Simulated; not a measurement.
# CaF6Pd, r2SCAN with spin-orbit coupling: a self-consistent calculation at fixed positions

Program: an electronic-structure code (development build), plane waves with its own PAW datasets. The cell matches entry 1537399 of the Crystallography Open Database, at 1.008 times its volume per atom.

## Input

Lengths are in Å, energies in eV and positions fractional. Keys for the starting density, mixing and convergence are left out.

```yaml
crystal:
  lattice:
    - [2.601698, 4.506272, 0.0]
    - [-2.601698, 4.506272, 0.0]
    - [-2.601698, 1.502087, 4.875883]
  atoms:
    - { symbol: Ca, position: [0.5, 0.0, 0.5] }
    - { symbol: F, position: [0.249, 0.846, 0.79] }
    - { symbol: F, position: [0.905, 0.459, 0.79] }
    - { symbol: F, position: [0.636, 0.115, 0.79] }
    - { symbol: F, position: [0.751, 0.154, 0.21] }
    - { symbol: F, position: [0.095, 0.541, 0.21] }
    - { symbol: F, position: [0.364, 0.885, 0.21] }
    - { symbol: Pd, position: [0.0, 0.0, 0.0], spin: 1, spin_axis: [-0.45428, 0.26228, 0.85137] }
kpoints:
  mp_grid: { grid: [4, 5, 4], shift: [0.5, 0.0, 0.5] }
magnetization:
  noncollinear: true
  spin_orbit: true
scf:
  occupations: { method: gaussian, width: 0.1 }
hamiltonian:
  pseudopotentials: { kind: paw_fr }
  xc: r2scan
basis:
  ecutwfc: 500
```

## Result

- Free energy: -13660.4870 eV per cell, -1707.5609 eV per atom (its zero depends on the PAW datasets)
- Energy extrapolated to zero smearing: -13660.4870 eV per cell
- Valence electrons: 70
- k-points at the start of the run: 40
- Spin: spinor wavefunctions, with every site's spin moment under 0.01 μB

Electrons near each atom are the smooth valence density's integral over a sphere (radii in Å: Ca 1.40, F 0.96, Pd 1.40). The spheres may overlap, only waves up to 11 Å⁻¹ are summed, and the values aren't ionic charges.

| Atom | Electrons |
|---|---|
| Ca 1 | 8.59 |
| F 2 | 6.74 |
| F 3 | 6.74 |
| F 4 | 6.74 |
| F 5 | 6.74 |
| F 6 | 6.74 |
| F 7 | 6.74 |
| Pd 8 | 18.21 |

Long-wave Fourier components of the smooth valence density, as its integral over the cell times exp(-iG·r), in electrons:

| h k l | d, Å | Re | Im |
|---|---|---|---|
| 0 0 1 | 4.876 | 16.8 | 0.00 |
| 1 1 0 | 4.306 | 9.00 | 0.00 |
| 1 0 0 | 4.306 | 9.00 | 0.00 |
| 0 1 1 | 4.306 | 9.00 | 0.00 |
| 0 1 0 | 3.837 | 24.0 | 0.00 |
| 1 0 -1 | 3.837 | 24.0 | 0.00 |
| 1 1 1 | 3.837 | 24.0 | 0.00 |
| 1 1 -1 | 2.840 | 13.3 | 0.00 |
| 0 1 2 | 2.840 | 13.3 | 0.00 |
| 1 0 1 | 2.840 | 13.3 | 0.00 |
| 1 -1 -1 | 2.602 | 0.64 | 0.00 |
| 1 2 1 | 2.602 | 0.64 | 0.00 |
| 2 1 0 | 2.602 | 0.64 | 0.00 |
| 0 1 -1 | 2.454 | 4.69 | 0.00 |

This state isn't known to be the ground state.
